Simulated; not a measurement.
# F3RhCr, HSE06: a self-consistent calculation at fixed positions

Program: an electronic-structure code (development build), plane waves with its own PAW datasets. The cell is a known structure type with other elements put in, at an estimated volume. It was generated, and needn't be a real material.

## Input

Lengths are in Å, energies in eV and positions fractional. Keys for the starting density, mixing and convergence are left out.

```yaml
crystal:
  lattice:
    - [3.74310523, 0.0, 0.0]
    - [0.0, 3.74310523, 0.0]
    - [0.0, 0.0, 3.74310523]
  atoms:
    - { symbol: F, position: [0.5, 0.0, 0.0] }
    - { symbol: F, position: [0.0, 0.5, 0.0] }
    - { symbol: F, position: [0.0, 0.0, 0.5] }
    - { symbol: Rh, position: [0.5, 0.5, 0.5], spin: 1.0 }
    - { symbol: Cr, position: [0.0, 0.0, 0.0], spin: 3.0 }
kpoints:
  mp_grid: { grid: [3, 3, 3], shift: [0, 0, 0] }
magnetization:
  spin_polarized: true
scf:
  occupations: { method: fermi_dirac }
hamiltonian:
  pseudopotentials: { kind: paw }
  xc: hse06
basis:
  ecutwfc: 420
```

## Result

The hybrid ran on the mesh above. Its free energy and density were then corrected to a 5×5×5 mesh, by adding the change that a PBE run showed between the two meshes.

- Free energy: -12203.8148 eV per cell, -2440.7630 eV per atom (its zero depends on the PAW datasets)
- Valence electrons: 52
- Spin: collinear
- Total spin moment of the cell: about 5.1 μB

Electrons near each atom are the smooth valence density's integral over a sphere (radii in Å: F 0.96, Rh 1.40, Cr 1.40). The spheres may overlap, only waves up to 11 Å⁻¹ are summed, and the values aren't ionic charges. The spin moments are the program's own, from other spheres that don't overlap.

| Atom | Electrons | Spin moment, μB |
|---|---|---|
| F 1 | 6.86 | 0.05 |
| F 2 | 6.86 | 0.04 |
| F 3 | 6.85 | 0.06 |
| Rh 4 | 15.86 | 1.45 |
| Cr 5 | 14.85 | 2.76 |

Long-wave Fourier components of the smooth valence density, as its integral over the cell times exp(-iG·r), in electrons:

| h k l | d, Å | Re | Im |
|---|---|---|---|
| 0 0 1 | 3.743 | 3.89 | 0.00 |
| 0 1 0 | 3.743 | 3.95 | 0.00 |
| 1 0 0 | 3.743 | 3.91 | 0.00 |
| 0 1 1 | 2.647 | 13.2 | 0.00 |
| 0 1 -1 | 2.647 | 13.2 | 0.00 |
| 1 0 1 | 2.647 | 13.2 | 0.00 |
| 1 0 -1 | 2.647 | 13.2 | 0.00 |
| 1 1 0 | 2.647 | 13.3 | 0.00 |
| 1 -1 0 | 2.647 | 13.1 | 0.00 |
| 1 1 1 | 2.161 | -13.4 | 0.00 |
| 1 1 -1 | 2.161 | -13.4 | 0.00 |
| 1 -1 1 | 2.161 | -13.4 | 0.00 |
| 1 -1 -1 | 2.161 | -13.4 | 0.00 |
| 0 0 2 | 1.872 | 23.6 | 0.00 |

This state isn't known to be the ground state. A hybrid can settle in a wrong state on a partly filled d or f shell, so these values are doubtful.
